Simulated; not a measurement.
# K2Dy2S4, PBE: a self-consistent calculation at fixed positions

Program: an electronic-structure code (development build), plane waves with its own PAW datasets. The cell matches entry 2020012 of the Crystallography Open Database, at 0.962 times its volume per atom.

## Input

Lengths are in Å, energies in eV and positions fractional. Keys for the starting density, mixing and convergence are left out.

```yaml
crystal:
  lattice:
    - [1.98965091, -1.1487316, 14.40439154]
    - [-1.98965091, 1.14872173, 7.20219577]
    - [1.98965091, 3.44617507, 0.0]
  atoms:
    - { symbol: K, position: [0.0, 0.0, 0.0], spin: 0.0 }
    - { symbol: K, position: [0.5, 0.0, 0.5], spin: 0.0 }
    - { symbol: Dy, position: [0.0, 0.5, 0.5], spin: 5.0 }
    - { symbol: Dy, position: [0.5, 0.5, 0.0], spin: 5.0 }
    - { symbol: S, position: [0.2345, 0.2345, 0.0], spin: 0.0 }
    - { symbol: S, position: [0.7345, 0.2345, 0.5], spin: 0.0 }
    - { symbol: S, position: [0.2655, 0.7655, 0.5], spin: 0.0 }
    - { symbol: S, position: [0.7655, 0.7655, 0.0], spin: 0.0 }
kpoints:
  mp_grid: { grid: [3, 5, 5], shift: [0.5, 0.0, 0.0] }
magnetization:
  spin_polarized: true
scf:
  occupations: { method: fermi_dirac }
hamiltonian:
  pseudopotentials: { kind: paw }
  xc: pbe
basis:
  ecutwfc: 420
```

## Result

- Free energy: -27909.0762 eV per cell, -3488.6345 eV per atom (its zero depends on the PAW datasets)
- Energy extrapolated to zero smearing: -27908.9327 eV per cell
- Valence electrons: 82
- k-points at the start of the run: 24
- Spin: collinear
- Total spin moment of the cell: about 10.0 μB

Electrons near each atom are the smooth valence density's integral over a sphere (radii in Å: K 1.40, Dy 1.40, S 1.32). The spheres may overlap, only waves up to 11 Å⁻¹ are summed, and the values aren't ionic charges. The spin moments are the program's own, from other spheres that don't overlap.

| Atom | Electrons | Spin moment, μB |
|---|---|---|
| K 1 | 7.88 | 0.00 |
| K 2 | 7.88 | 0.00 |
| Dy 3 | 17.78 | 4.83 |
| Dy 4 | 17.78 | 4.83 |
| S 5 | 5.42 | 0.04 |
| S 6 | 5.42 | 0.04 |
| S 7 | 5.42 | 0.04 |
| S 8 | 5.42 | 0.04 |

Long-wave Fourier components of the smooth valence density, as its integral over the cell times exp(-iG·r), in electrons:

| h k l | d, Å | Re | Im |
|---|---|---|---|
| 2 1 0 | 7.202 | -26.4 | 0.00 |
| 4 2 0 | 3.601 | 28.0 | 0.00 |
| 0 1 0 | 3.403 | -14.6 | 0.00 |
| 1 0 1 | 3.403 | -14.6 | 0.00 |
| 1 0 -1 | 3.403 | -14.6 | 0.00 |
| 2 0 0 | 3.283 | 25.3 | 0.00 |
| 1 1 1 | 3.283 | 25.3 | 0.00 |
| 1 1 -1 | 3.283 | 25.3 | 0.00 |
| 3 1 1 | 2.905 | 43.8 | 0.00 |
| 3 1 -1 | 2.905 | 43.8 | 0.00 |
| 2 2 0 | 2.905 | 43.8 | 0.00 |
| 4 1 0 | 2.694 | -9.95 | 0.00 |
| 3 2 1 | 2.694 | -9.95 | 0.00 |
| 3 2 -1 | 2.694 | -9.95 | 0.00 |

This state isn't known to be the ground state. An open f shell has many self-consistent states, and a run often ends in a higher one.
